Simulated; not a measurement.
# In2Te2S, a composed functional: a self-consistent calculation at fixed positions

Program: an electronic-structure code (development build), plane waves with its own PAW datasets. The cell is a known structure type with other elements put in, at an estimated volume, with no exact symmetry. It was generated, and needn't be a real material.

## Input

Lengths are in Å, energies in eV and positions fractional. Keys for the starting density, mixing and convergence are left out.

```yaml
crystal:
  lattice:
    - [4.18742039, -0.02152916, 0.00688322]
    - [-2.1123546, 3.63818805, -0.01814082]
    - [-2.08385175, 1.18026725, 9.74062731]
  atoms:
    - { symbol: In, position: [0.126156, 0.907299, 0.32163] }
    - { symbol: In, position: [0.878963, 0.108678, 0.676974] }
    - { symbol: Te, position: [0.708449, 0.274719, 0.157905] }
    - { symbol: Te, position: [0.294966, 0.683672, 0.835732] }
    - { symbol: S, position: [0.506101, 0.492525, 0.503983] }
kpoints:
  mp_grid: { grid: [5, 5, 2], shift: [0.0, 0.5, 0.0] }
magnetization:
  spin_polarized: false
scf:
  occupations: { method: fermi_dirac, width: 0.1363 }
  lower_state_search: "off"
hamiltonian:
  pseudopotentials: { kind: paw }
  xc: { exchange: r2scan, correlation: pbe }
basis:
  ecutwfc: 500
```

## Result

- Free energy: -26119.7415 eV per cell, -5223.9483 eV per atom (its zero depends on the PAW datasets)
- Energy extrapolated to zero smearing: -26119.7135 eV per cell
- Valence electrons: 64
- k-points at the start of the run: 26
- Spin: not polarised

Electrons near each atom are the smooth valence density's integral over a sphere (radii in Å: In 1.40, Te 1.40, S 1.32). The spheres may overlap, only waves up to 11 Å⁻¹ are summed, and the values aren't ionic charges.

| Atom | Electrons |
|---|---|
| In 1 | 11.23 |
| In 2 | 11.27 |
| Te 3 | 14.11 |
| Te 4 | 14.14 |
| S 5 | 5.22 |

Long-wave Fourier components of the smooth valence density, as its integral over the cell times exp(-iG·r), in electrons:

| h k l | d, Å | Re | Im |
|---|---|---|---|
| 0 0 1 | 9.749 | -0.21 | 0.41 |
| 0 0 2 | 4.874 | -19.4 | -0.78 |
| 1 -1 -1 | 3.612 | 10.6 | 0.63 |
| 0 1 0 | 3.603 | 4.35 | -1.64 |
| 1 0 0 | 3.583 | 3.01 | -0.01 |
| 1 -1 0 | 3.540 | -11.9 | 2.36 |
| 0 1 1 | 3.514 | -13.9 | -3.13 |
| 1 0 -1 | 3.506 | -11.7 | 0.46 |
| 0 1 -1 | 3.260 | 2.24 | 2.51 |
| 1 -1 -2 | 3.252 | 5.80 | -3.56 |
| 0 0 3 | 3.250 | -7.18 | -0.76 |
| 1 0 1 | 3.236 | 1.55 | 0.10 |
| 1 -1 1 | 3.102 | -34.7 | 1.83 |
| 1 0 -2 | 3.074 | -32.2 | 1.07 |

This state isn't known to be the ground state.
